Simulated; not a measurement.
# Cr4Sn8, PBE: a self-consistent calculation at fixed positions

Program: an electronic-structure code (development build), plane waves with its own PAW datasets. The cell matches entry 1524554 of the Crystallography Open Database, at 1.029 times its volume per atom.

## Input

Lengths are in Å, energies in eV and positions fractional. Keys for the starting density, mixing and convergence are left out.

```yaml
crystal:
  lattice:
    - [0.0, 5.475566, 0.0]
    - [0.0, -2.737783, 9.322797]
    - [4.758816, 2.737783, 0.0]
  atoms:
    - { symbol: Cr, position: [0.125, 0.25, 0.0] }
    - { symbol: Cr, position: [0.875, 0.75, 0.0] }
    - { symbol: Cr, position: [0.125, 0.25, 0.5] }
    - { symbol: Cr, position: [0.375, 0.75, 0.5] }
    - { symbol: Sn, position: [0.417, 0.834, 0.0] }
    - { symbol: Sn, position: [0.583, 0.166, 0.0] }
    - { symbol: Sn, position: [0.833, 0.666, 0.5] }
    - { symbol: Sn, position: [0.667, 0.334, 0.5] }
    - { symbol: Sn, position: [0.833, 0.0, 0.334] }
    - { symbol: Sn, position: [0.167, 0.0, 0.666] }
    - { symbol: Sn, position: [0.417, 0.5, 0.166] }
    - { symbol: Sn, position: [0.083, 0.5, 0.834] }
kpoints:
  mp_grid: { grid: [4, 2, 4], shift: [0.0, 0.0, 0.0] }
magnetization:
  spin_polarized: false
scf:
  occupations: { method: fermi_dirac }
  lower_state_search: "off"
hamiltonian:
  pseudopotentials: { kind: paw }
  xc: pbe
basis:
  ecutwfc: 420
```

## Result

- Free energy: -61702.7689 eV per cell, -5141.8974 eV per atom (its zero depends on the PAW datasets)
- Energy extrapolated to zero smearing: -61702.5804 eV per cell
- Valence electrons: 168
- k-points at the start of the run: 14
- Spin: not polarised

Electrons near each atom are the smooth valence density's integral over a sphere (radii in Å: Cr 1.40, Sn 1.40). The spheres may overlap, only waves up to 11 Å⁻¹ are summed, and the values aren't ionic charges.

| Atom | Electrons |
|---|---|
| Cr 1 | 13.35 |
| Cr 2 | 13.35 |
| Cr 3 | 13.35 |
| Cr 4 | 13.35 |
| Sn 5 | 12.28 |
| Sn 6 | 12.28 |
| Sn 7 | 12.28 |
| Sn 8 | 12.28 |
| Sn 9 | 12.28 |
| Sn 10 | 12.28 |
| Sn 11 | 12.28 |
| Sn 12 | 12.28 |

Long-wave Fourier components of the smooth valence density, as its integral over the cell times exp(-iG·r), in electrons:

| h k l | d, Å | Re | Im |
|---|---|---|---|
| 0 2 0 | 4.661 | -24.8 | 0.00 |
| 1 0 0 | 4.599 | 8.51 | -8.51 |
| 1 0 1 | 4.599 | 8.51 | 8.51 |
| 1 -1 0 | 4.599 | 8.51 | 8.51 |
| 1 -1 1 | 4.599 | 8.51 | -8.51 |
| 0 1 1 | 4.239 | 0.08 | 0.00 |
| 0 1 -1 | 4.239 | 0.08 | 0.00 |
| 1 1 0 | 3.772 | -5.71 | -5.71 |
| 1 1 1 | 3.772 | -5.71 | 5.71 |
| 1 -2 0 | 3.772 | -5.70 | 5.70 |
| 1 -2 1 | 3.772 | -5.70 | -5.70 |
| 1 2 0 | 2.932 | 8.63 | -8.63 |
| 1 2 1 | 2.932 | 8.63 | 8.63 |
| 1 -3 0 | 2.932 | 8.64 | 8.64 |

This state isn't known to be the ground state.
